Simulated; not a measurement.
# S4Rb4Mn2, PBE: a self-consistent calculation at fixed positions

Program: an electronic-structure code (development build), plane waves with its own PAW datasets. The cell is strained, with displaced atoms. It was generated, and needn't be a real material.

## Input

Lengths are in Å, energies in eV and positions fractional. Keys for the starting density, mixing and convergence are left out.

```yaml
crystal:
  lattice:
    - [0.07708, 0.018495, 6.222503]
    - [7.041831, 0.012112, 0.08717]
    - [3.493553, 6.64542, -3.048363]
  atoms:
    - { symbol: S, position: [0.903415, 0.284548, 0.803271] }
    - { symbol: S, position: [0.098393, 0.709255, 0.19961] }
    - { symbol: S, position: [0.586399, 0.094537, 0.192299] }
    - { symbol: S, position: [0.398725, 0.914415, 0.801492] }
    - { symbol: Rb, position: [0.144288, 0.195752, 0.292996] }
    - { symbol: Rb, position: [0.850872, 0.799966, 0.695909] }
    - { symbol: Rb, position: [0.349316, 0.504004, 0.692099] }
    - { symbol: Rb, position: [0.651743, 0.507246, 0.294264] }
    - { symbol: Mn, position: [0.251183, 1.5e-05, 0.001762], spin: 4.5 }
    - { symbol: Mn, position: [0.749101, 0.003882, 0.998293], spin: 4.5 }
kpoints:
  mp_grid: { grid: [3, 3, 3], shift: [0.5, 0.0, 0.5] }
magnetization:
  spin_polarized: true
  magnetic_field: -197.59
scf:
  occupations: { method: fermi_dirac, width: 0.0778 }
hamiltonian:
  pseudopotentials: { kind: paw }
  xc: pbe
basis:
  ecutwfc: 420
```

## Result

- Free energy: -24485.3839 eV per cell, -2448.5384 eV per atom (its zero depends on the PAW datasets)
- Energy extrapolated to zero smearing: -24485.3839 eV per cell
- Valence electrons: 90
- k-points at the start of the run: 14
- Spin: collinear
- Total spin moment of the cell: about 0.0 μB

Electrons near each atom are the smooth valence density's integral over a sphere (radii in Å: S 1.32, Rb 1.40, Mn 1.40). The spheres may overlap, only waves up to 11 Å⁻¹ are summed, and the values aren't ionic charges. The spin moments are the program's own, from other spheres that don't overlap.

| Atom | Electrons | Spin moment, μB |
|---|---|---|
| S 1 | 5.37 | 0.00 |
| S 2 | 5.35 | 0.00 |
| S 3 | 5.37 | 0.00 |
| S 4 | 5.35 | -0.01 |
| Rb 5 | 7.47 | 0.00 |
| Rb 6 | 7.47 | 0.00 |
| Rb 7 | 7.47 | 0.00 |
| Rb 8 | 7.47 | 0.00 |
| Mn 9 | 14.25 | -3.84 |
| Mn 10 | 14.19 | 3.88 |

Long-wave Fourier components of the smooth valence density, as its integral over the cell times exp(-iG·r), in electrons:

| h k l | d, Å | Re | Im |
|---|---|---|---|
| 0 0 1 | 6.649 | 25.2 | -0.33 |
| 0 1 1 | 6.230 | 23.8 | -0.87 |
| 0 1 0 | 6.213 | 23.5 | -0.06 |
| 1 0 0 | 5.647 | 0.02 | -0.29 |
| 1 0 -1 | 5.622 | 0.02 | 0.04 |
| 1 1 0 | 4.720 | -0.02 | -0.51 |
| 1 -1 -1 | 4.606 | -0.02 | -0.07 |
| 1 1 1 | 3.861 | -4.08 | -0.22 |
| 1 1 -1 | 3.837 | 3.79 | -0.73 |
| 1 -1 0 | 3.790 | 2.92 | -0.20 |
| 1 -1 -2 | 3.782 | -3.34 | 1.14 |
| 0 1 2 | 3.756 | 32.7 | 0.29 |
| 0 1 -1 | 3.745 | 33.2 | -1.19 |
| 1 0 1 | 3.620 | -0.54 | 0.04 |

This state isn't known to be the ground state.
